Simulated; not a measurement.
# Gd4Si4, PBE: a self-consistent calculation at fixed positions

Program: an electronic-structure code (development build), plane waves with its own PAW datasets. The cell is strained, with displaced atoms. It was generated, and needn't be a real material.

## Input

Lengths are in Å, energies in eV and positions fractional. Keys for the starting density, mixing and convergence are left out.

```yaml
crystal:
  lattice:
    - [8.116477, 0.063297, -0.022668]
    - [0.030628, 3.960602, -0.001914]
    - [-0.016356, -0.002855, 5.950767]
  atoms:
    - { symbol: Gd, position: [0.179377, 0.234803, 0.391953], spin: 7.0 }
    - { symbol: Gd, position: [0.321494, 0.763773, 0.874537], spin: 7.0 }
    - { symbol: Gd, position: [0.683153, 0.227976, 0.113028], spin: 7.0 }
    - { symbol: Gd, position: [0.821391, 0.739838, 0.617539], spin: 7.0 }
    - { symbol: Si, position: [0.536995, 0.247804, 0.630512] }
    - { symbol: Si, position: [0.970378, 0.749173, 0.122196] }
    - { symbol: Si, position: [0.030156, 0.222898, 0.873002] }
    - { symbol: Si, position: [0.466036, 0.73757, 0.366533] }
kpoints:
  mp_grid: { grid: [3, 5, 3], shift: [0.0, 0.5, 0.5] }
magnetization:
  spin_polarized: true
scf:
  occupations: { method: cold, width: 0.0296 }
hamiltonian:
  pseudopotentials: { kind: paw }
  xc: pbe
basis:
  ecutwfc: 420
```

## Result

- Free energy: -39878.2648 eV per cell, -4984.7831 eV per atom (its zero depends on the PAW datasets)
- Energy extrapolated to zero smearing: -39878.2647 eV per cell
- Valence electrons: 88
- k-points at the start of the run: 23
- Spin: collinear
- Total spin moment of the cell: about 29.2 μB

Electrons near each atom are the smooth valence density's integral over a sphere (radii in Å: Gd 1.40, Si 1.40). The spheres may overlap, only waves up to 11 Å⁻¹ are summed, and the values aren't ionic charges. The spin moments are the program's own, from other spheres that don't overlap.

| Atom | Electrons | Spin moment, μB |
|---|---|---|
| Gd 1 | 15.70 | 7.07 |
| Gd 2 | 15.70 | 7.04 |
| Gd 3 | 15.70 | 7.04 |
| Gd 4 | 15.70 | 7.06 |
| Si 5 | 3.30 | -0.04 |
| Si 6 | 3.33 | -0.04 |
| Si 7 | 3.35 | -0.04 |
| Si 8 | 3.28 | -0.04 |

Long-wave Fourier components of the smooth valence density, as its integral over the cell times exp(-iG·r), in electrons:

| h k l | d, Å | Re | Im |
|---|---|---|---|
| 1 0 0 | 8.116 | 0.39 | 0.22 |
| 0 0 1 | 5.951 | -0.63 | 1.60 |
| 1 0 -1 | 4.812 | -11.8 | 1.48 |
| 1 0 1 | 4.786 | -10.4 | 1.10 |
| 2 0 0 | 4.058 | -25.4 | 0.48 |
| 0 1 0 | 3.960 | 3.49 | 0.14 |
| 1 1 0 | 3.581 | -0.40 | -1.42 |
| 1 -1 0 | 3.538 | -0.71 | -0.90 |
| 2 0 -1 | 3.361 | 21.9 | 0.54 |
| 2 0 1 | 3.344 | -21.4 | -0.16 |
| 0 1 -1 | 3.298 | 27.3 | 1.13 |
| 0 1 1 | 3.296 | -23.8 | -1.26 |
| 1 1 -1 | 3.073 | 25.5 | 1.94 |
| 1 1 1 | 3.064 | 28.3 | 1.49 |

This state isn't known to be the ground state.
